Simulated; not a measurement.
# Cu2O4Ca4Cl4, PBE +U: a self-consistent calculation at fixed positions

Program: an electronic-structure code (development build), plane waves with its own PAW datasets. The cell matches entry 2002174 of the Crystallography Open Database, at 1.042 times its volume per atom.

## Input

Lengths are in Å, energies in eV and positions fractional. Keys for the starting density, mixing and convergence are left out.

```yaml
crystal:
  lattice:
    - [-3.91885559, 3.91885559, 15.17973681]
    - [1.9594278, -1.9594278, 7.58986841]
    - [1.9594278, 1.9594278, -7.58986841]
  atoms:
    - { symbol: Cu, position: [0.0, 0.0, 0.0], spin: 1.0 }
    - { symbol: Cu, position: [0.5, 0.0, 0.0], spin: 1.0 }
    - { symbol: O, position: [0.25, 0.0, 0.5] }
    - { symbol: O, position: [0.75, 0.0, 0.5] }
    - { symbol: O, position: [0.0, 0.5, 0.5] }
    - { symbol: O, position: [0.5, 0.5, 0.5] }
    - { symbol: Ca, position: [0.19785, 0.3957, 0.0] }
    - { symbol: Ca, position: [0.69785, 0.3957, 0.0] }
    - { symbol: Ca, position: [0.30215, 0.6043, 0.0] }
    - { symbol: Ca, position: [0.80215, 0.6043, 0.0] }
    - { symbol: Cl, position: [0.0913, 0.1826, 0.0] }
    - { symbol: Cl, position: [0.5913, 0.1826, 0.0] }
    - { symbol: Cl, position: [0.4087, 0.8174, 0.0] }
    - { symbol: Cl, position: [0.9087, 0.8174, 0.0] }
kpoints:
  mp_grid: { grid: [3, 5, 6], shift: [0.0, 0.5, 0.0] }
magnetization:
  spin_polarized: true
scf:
  occupations: { method: fermi_dirac, width: 0.0234 }
hamiltonian:
  pseudopotentials: { kind: paw }
  xc: pbe
  hubbard:
    projectors: all-electron-ortho-atomic
    sites: [{ species: Cu, l: d, u_eff: 4.26 }]
basis:
  ecutwfc: 420
```

## Result

- Free energy: -27122.2531 eV per cell, -1937.3038 eV per atom (its zero depends on the PAW datasets)
- Energy extrapolated to zero smearing: -27122.2522 eV per cell
- Valence electrons: 130
- k-points at the start of the run: 46 (the crystal's symmetry wasn't imposed)
- Spin: collinear
- Total spin moment of the cell: about 0.7 μB

Electrons near each atom are the smooth valence density's integral over a sphere (radii in Å: Cu 1.40, O 0.95, Ca 1.40, Cl 1.28). The spheres may overlap, only waves up to 11 Å⁻¹ are summed, and the values aren't ionic charges. The spin moments are the program's own, from other spheres that don't overlap.

| Atom | Electrons | Spin moment, μB |
|---|---|---|
| Cu 1 | 19.11 | 0.47 |
| Cu 2 | 19.14 | 0.01 |
| O 3 | 5.66 | 0.05 |
| O 4 | 5.66 | 0.05 |
| O 5 | 5.67 | 0.09 |
| O 6 | 5.66 | 0.00 |
| Ca 7 | 8.43 | 0.00 |
| Ca 8 | 8.43 | 0.00 |
| Ca 9 | 8.43 | 0.00 |
| Ca 10 | 8.43 | 0.00 |
| Cl 11 | 6.24 | 0.00 |
| Cl 12 | 6.24 | 0.00 |
| Cl 13 | 6.24 | 0.00 |
| Cl 14 | 6.24 | 0.00 |

Long-wave Fourier components of the smooth valence density, as its integral over the cell times exp(-iG·r), in electrons:

| h k l | d, Å | Re | Im |
|---|---|---|---|
| 2 1 -1 | 7.590 | 51.7 | 0.00 |
| 4 2 -2 | 3.795 | 26.9 | 0.00 |
| 0 1 0 | 3.794 | 18.2 | 0.00 |
| 2 0 -1 | 3.794 | 18.2 | 0.00 |
| 0 1 -1 | 3.794 | 18.2 | 0.00 |
| 2 0 0 | 3.794 | 18.2 | 0.00 |
| 1 0 -1 | 3.482 | -0.04 | 0.00 |
| 1 -1 0 | 3.482 | -0.04 | 0.00 |
| 1 1 0 | 3.312 | -0.04 | 0.00 |
| 3 0 -1 | 3.312 | -0.04 | 0.00 |
| 5 2 -2 | 3.099 | -0.02 | 0.00 |
| 2 2 -1 | 3.098 | 23.9 | 0.00 |
| 2 2 -2 | 3.098 | 23.9 | 0.00 |
| 4 1 -2 | 3.098 | 23.9 | 0.00 |

This state isn't known to be the ground state.
